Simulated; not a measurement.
# PbHg6Tl, PBEsol: a self-consistent calculation at fixed positions

Program: an electronic-structure code (development build), plane waves with its own PAW datasets. The cell is a known structure type with other elements put in, at an estimated volume. It was generated, and needn't be a real material.

## Input

Lengths are in Å, energies in eV and positions fractional. Keys for the starting density, mixing and convergence are left out.

```yaml
crystal:
  lattice:
    - [3.315375, 5.742396, 0.0]
    - [-3.315375, 5.742396, 0.0]
    - [0.0, -3.82826, 6.002891]
  atoms:
    - { symbol: Pb, position: [0.5, 0.5, 0.5] }
    - { symbol: Hg, position: [0.239, 0.619, 0.76] }
    - { symbol: Hg, position: [0.902, 0.239, 0.76] }
    - { symbol: Hg, position: [0.619, 0.902, 0.76] }
    - { symbol: Hg, position: [0.761, 0.381, 0.24] }
    - { symbol: Hg, position: [0.098, 0.761, 0.24] }
    - { symbol: Hg, position: [0.381, 0.098, 0.24] }
    - { symbol: Tl, position: [0.0, 0.0, 0.0] }
kpoints:
  mp_grid: { grid: [4, 4, 3], shift: [0.0, 0.0, 0.0] }
magnetization:
  spin_polarized: false
scf:
  occupations: { method: cold, width: 0.1206 }
  lower_state_search: "off"
hamiltonian:
  pseudopotentials: { kind: paw }
  xc: pbesol
basis:
  ecutwfc: 420
```

## Result

- Free energy: -105052.9879 eV per cell, -13131.6235 eV per atom (its zero depends on the PAW datasets)
- Energy extrapolated to zero smearing: -105052.9857 eV per cell
- Valence electrons: 147
- k-points at the start of the run: 26
- Spin: not polarised

Electrons near each atom are the smooth valence density's integral over a sphere (radii in Å: Pb 1.40, Hg 1.40, Tl 1.40). The spheres may overlap, only waves up to 11 Å⁻¹ are summed, and the values aren't ionic charges.

| Atom | Electrons |
|---|---|
| Pb 1 | 12.37 |
| Hg 2 | 18.68 |
| Hg 3 | 18.68 |
| Hg 4 | 18.67 |
| Hg 5 | 18.68 |
| Hg 6 | 18.68 |
| Hg 7 | 18.67 |
| Tl 8 | 12.04 |

Long-wave Fourier components of the smooth valence density, as its integral over the cell times exp(-iG·r), in electrons:

| h k l | d, Å | Re | Im |
|---|---|---|---|
| 0 0 1 | 6.003 | 5.77 | 0.00 |
| 0 1 0 | 5.471 | 4.39 | 0.00 |
| 1 1 -1 | 5.471 | 4.39 | 0.00 |
| 1 0 0 | 5.471 | 4.40 | 0.00 |
| 0 1 -1 | 4.842 | 29.4 | 0.00 |
| 1 1 0 | 4.842 | 29.5 | 0.00 |
| 1 0 -1 | 4.842 | 29.4 | 0.00 |
| 0 1 1 | 3.543 | 9.80 | 0.00 |
| 1 1 -2 | 3.543 | 9.81 | 0.00 |
| 1 0 1 | 3.543 | 9.80 | 0.00 |
| 1 2 -1 | 3.315 | -23.4 | 0.00 |
| 1 -1 0 | 3.315 | -23.4 | 0.00 |
| 2 1 -1 | 3.315 | -23.4 | 0.00 |
| 0 1 -2 | 3.051 | -3.60 | 0.00 |

This state isn't known to be the ground state.
